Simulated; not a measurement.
# Na2Sc2Te4, r2SCAN: a self-consistent calculation at fixed positions

Program: an electronic-structure code (development build), plane waves with its own PAW datasets. The cell is disordered. It was generated, and needn't be a real material.

## Input

Lengths are in Å, energies in eV and positions fractional. Keys for the starting density, mixing and convergence are left out.

```yaml
crystal:
  lattice:
    - [6.070662, -0.06117, 0.318923]
    - [1.173459, 4.657947, 0.128651]
    - [0.205882, 0.388326, 8.306958]
  atoms:
    - { symbol: Na, position: [0.384984, 0.772115, 0.529092] }
    - { symbol: Na, position: [0.024704, 0.409469, 0.289855] }
    - { symbol: Sc, position: [0.685924, 0.314663, 0.793072] }
    - { symbol: Sc, position: [0.619445, 0.087769, 0.216577] }
    - { symbol: Te, position: [0.876481, 0.787503, 0.583979] }
    - { symbol: Te, position: [0.195515, 0.300517, 0.733125] }
    - { symbol: Te, position: [0.379302, 0.681032, 0.055659] }
    - { symbol: Te, position: [0.924489, 0.721118, 0.952593] }
kpoints:
  mp_grid: { grid: [3, 4, 2], shift: [0.0, 0.0, 0.0] }
magnetization:
  spin_polarized: false
scf:
  occupations: { method: fermi_dirac }
  lower_state_search: "off"
hamiltonian:
  pseudopotentials: { kind: paw }
  xc: r2scan
basis:
  ecutwfc: 500
```

## Result

- Free energy: -35240.5379 eV per cell, -4405.0672 eV per atom (its zero depends on the PAW datasets)
- Energy extrapolated to zero smearing: -35240.4466 eV per cell
- Valence electrons: 104
- k-points at the start of the run: 14
- Spin: not polarised

Electrons near each atom are the smooth valence density's integral over a sphere (radii in Å: Na 1.40, Sc 1.40, Te 1.40). The spheres may overlap, only waves up to 11 Å⁻¹ are summed, and the values aren't ionic charges.

| Atom | Electrons |
|---|---|
| Na 1 | 8.29 |
| Na 2 | 8.24 |
| Sc 3 | 9.32 |
| Sc 4 | 9.28 |
| Te 5 | 14.17 |
| Te 6 | 14.21 |
| Te 7 | 14.12 |
| Te 8 | 14.19 |

Long-wave Fourier components of the smooth valence density, as its integral over the cell times exp(-iG·r), in electrons:

| h k l | d, Å | Re | Im |
|---|---|---|---|
| 0 0 1 | 8.278 | 7.97 | 14.7 |
| 1 0 0 | 5.898 | 8.23 | 1.57 |
| 1 0 1 | 4.946 | -3.96 | 9.30 |
| 1 0 -1 | 4.672 | -5.21 | -9.99 |
| 0 1 0 | 4.661 | -10.1 | 15.5 |
| 0 1 1 | 4.173 | -4.07 | -0.89 |
| 1 1 0 | 4.153 | -11.2 | 13.3 |
| 0 0 2 | 4.139 | -0.10 | -12.2 |
| 0 1 -1 | 3.958 | -10.8 | 7.36 |
| 1 1 1 | 3.866 | 5.63 | 0.84 |
| 1 1 -1 | 3.575 | 11.5 | 7.52 |
| 1 0 2 | 3.488 | -7.39 | 7.68 |
| 1 -1 0 | 3.304 | -5.08 | 6.22 |
| 1 0 -2 | 3.296 | 3.50 | -9.90 |

This state isn't known to be the ground state.
